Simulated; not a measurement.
# P2O7Cu2, PBE: a self-consistent calculation at fixed positions

Program: an electronic-structure code (development build), plane waves with its own PAW datasets. The cell matches entry 1538528 of the Crystallography Open Database, at 1.030 times its volume per atom.

## Input

Lengths are in Å, energies in eV and positions fractional. Keys for the starting density, mixing and convergence are left out.

```yaml
crystal:
  lattice:
    - [3.446828, 4.098631, 0.0]
    - [3.446828, -4.098631, 0.0]
    - [1.492905, 0.0, -4.372863]
  atoms:
    - { symbol: P, position: [0.1998, 0.1998, 0.0883] }
    - { symbol: P, position: [0.8002, 0.8002, 0.9117] }
    - { symbol: O, position: [0.0, 0.0, 0.0] }
    - { symbol: O, position: [0.3568, 0.0502, 0.2708] }
    - { symbol: O, position: [0.9498, 0.6432, 0.7292] }
    - { symbol: O, position: [0.6432, 0.9498, 0.7292] }
    - { symbol: O, position: [0.0502, 0.3568, 0.2708] }
    - { symbol: O, position: [0.3759, 0.3759, 0.7839] }
    - { symbol: O, position: [0.6241, 0.6241, 0.2161] }
    - { symbol: Cu, position: [0.3122, 0.6878, 0.5] }
    - { symbol: Cu, position: [0.6878, 0.3122, 0.5] }
kpoints:
  mp_grid: { grid: [4, 4, 4], shift: [0.0, 0.0, 0.0] }
magnetization:
  spin_polarized: false
scf:
  occupations: { method: fermi_dirac }
  lower_state_search: "off"
hamiltonian:
  pseudopotentials: { kind: paw }
  xc: pbe
basis:
  ecutwfc: 420
```

## Result

- Free energy: -18733.2895 eV per cell, -1703.0263 eV per atom (its zero depends on the PAW datasets)
- Energy extrapolated to zero smearing: -18733.1964 eV per cell
- Valence electrons: 90
- k-points at the start of the run: 24
- Spin: not polarised

Electrons near each atom are the smooth valence density's integral over a sphere (radii in Å: P 1.39, O 0.95, Cu 1.40). The spheres may overlap, only waves up to 11 Å⁻¹ are summed, and the values aren't ionic charges.

| Atom | Electrons |
|---|---|
| P 1 | 9.88 |
| P 2 | 9.88 |
| O 3 | 6.11 |
| O 4 | 5.89 |
| O 5 | 5.89 |
| O 6 | 5.89 |
| O 7 | 5.89 |
| O 8 | 5.91 |
| O 9 | 5.91 |
| Cu 10 | 18.67 |
| Cu 11 | 18.67 |

Long-wave Fourier components of the smooth valence density, as its integral over the cell times exp(-iG·r), in electrons:

| h k l | d, Å | Re | Im |
|---|---|---|---|
| 0 1 0 | 5.105 | -9.68 | 0.00 |
| 1 0 0 | 5.105 | -9.68 | 0.00 |
| 0 0 1 | 4.373 | -23.4 | 0.00 |
| 1 -1 0 | 4.099 | -9.56 | 0.00 |
| 0 1 1 | 3.834 | 9.86 | 0.00 |
| 1 0 1 | 3.834 | 9.86 | 0.00 |
| 1 1 0 | 3.262 | 15.9 | 0.00 |
| 1 1 1 | 3.147 | -45.2 | 0.00 |
| 1 -1 1 | 2.990 | 30.1 | 0.00 |
| 1 -1 -1 | 2.990 | 30.1 | 0.00 |
| 0 1 -1 | 2.971 | 19.5 | 0.00 |
| 1 0 -1 | 2.971 | 19.5 | 0.00 |
| 0 2 0 | 2.552 | -11.9 | 0.00 |
| 2 0 0 | 2.552 | -11.9 | 0.00 |

This state isn't known to be the ground state.
